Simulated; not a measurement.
# O6Li7Sb, PBE: a self-consistent calculation at fixed positions

Program: an electronic-structure code (development build), plane waves with its own PAW datasets. The cell is strained, with displaced atoms. It was generated, and needn't be a real material.

## Input

Lengths are in Å, energies in eV and positions fractional. Keys for the starting density, mixing and convergence are left out.

```yaml
crystal:
  lattice:
    - [5.39017, -0.031903, 0.001015]
    - [-2.722714, 4.759064, 0.033559]
    - [0.019366, -3.125397, 4.729035]
  atoms:
    - { symbol: O, position: [0.381842, 0.164408, 0.244385] }
    - { symbol: O, position: [0.037742, 0.450182, 0.232419] }
    - { symbol: O, position: [0.795842, 0.882235, 0.25296] }
    - { symbol: Li, position: [0.421052, 0.580558, 0.345614] }
    - { symbol: Li, position: [0.698398, 0.211373, 0.327944] }
    - { symbol: Li, position: [0.184986, 0.916206, 0.320042] }
    - { symbol: O, position: [0.883656, 0.513581, 0.788689] }
    - { symbol: O, position: [0.214562, 0.133381, 0.764543] }
    - { symbol: O, position: [0.603421, 0.854606, 0.779866] }
    - { symbol: Li, position: [0.525317, 0.438771, 0.667862] }
    - { symbol: Li, position: [0.216858, 0.748234, 0.662809] }
    - { symbol: Li, position: [0.907963, 0.142656, 0.689155] }
    - { symbol: Li, position: [0.674238, 0.337115, 0.015213] }
    - { symbol: Sb, position: [0.028203, 0.005419, 0.002307] }
kpoints:
  mp_grid: { grid: [4, 5, 4], shift: [0.0, 0.0, 0.5] }
magnetization:
  spin_polarized: false
scf:
  occupations: { method: fermi_dirac }
  lower_state_search: "off"
hamiltonian:
  pseudopotentials: { kind: paw }
  xc: pbe
basis:
  ecutwfc: 420
```

## Result

- Free energy: -11329.2510 eV per cell, -809.2322 eV per atom (its zero depends on the PAW datasets)
- Energy extrapolated to zero smearing: -11329.2510 eV per cell
- Valence electrons: 72
- k-points at the start of the run: 40
- Spin: not polarised

Electrons near each atom are the smooth valence density's integral over a sphere (radii in Å: O 0.95, Li 1.40, Sb 1.40). The spheres may overlap, only waves up to 11 Å⁻¹ are summed, and the values aren't ionic charges.

| Atom | Electrons |
|---|---|
| O 1 | 5.95 |
| O 2 | 5.74 |
| O 3 | 5.71 |
| Li 4 | 3.97 |
| Li 5 | 4.66 |
| Li 6 | 5.20 |
| O 7 | 5.75 |
| O 8 | 5.83 |
| O 9 | 5.72 |
| Li 10 | 4.26 |
| Li 11 | 4.07 |
| Li 12 | 4.48 |
| Li 13 | 3.56 |
| Sb 14 | 14.18 |

Long-wave Fourier components of the smooth valence density, as the integral over the cell of the density times exp(-iG·r), in electrons:

| h k l | d, Å | Re | Im |
|---|---|---|---|
| 0 0 1 | 4.751 | 10.8 | -0.55 |
| 1 -1 0 | 4.481 | 10.6 | -4.14 |
| 0 1 -1 | 4.480 | 12.7 | -1.09 |
| 1 0 0 | 4.442 | 12.0 | 0.41 |
| 0 1 0 | 3.976 | 12.2 | -4.30 |
| 1 -1 1 | 3.917 | 8.66 | -2.43 |
| 1 0 -1 | 3.888 | 12.4 | 1.98 |
| 1 -1 -1 | 2.851 | 7.02 | -3.82 |
| 1 0 1 | 2.842 | 7.57 | 1.18 |
| 0 1 -2 | 2.829 | 5.51 | -0.42 |
| 1 -2 1 | 2.741 | -7.38 | -1.99 |
| 1 1 -1 | 2.713 | -9.02 | -3.81 |
| 2 -1 0 | 2.695 | -6.02 | -4.32 |
| 0 1 1 | 2.460 | 3.95 | -2.65 |

This state isn't known to be the ground state.
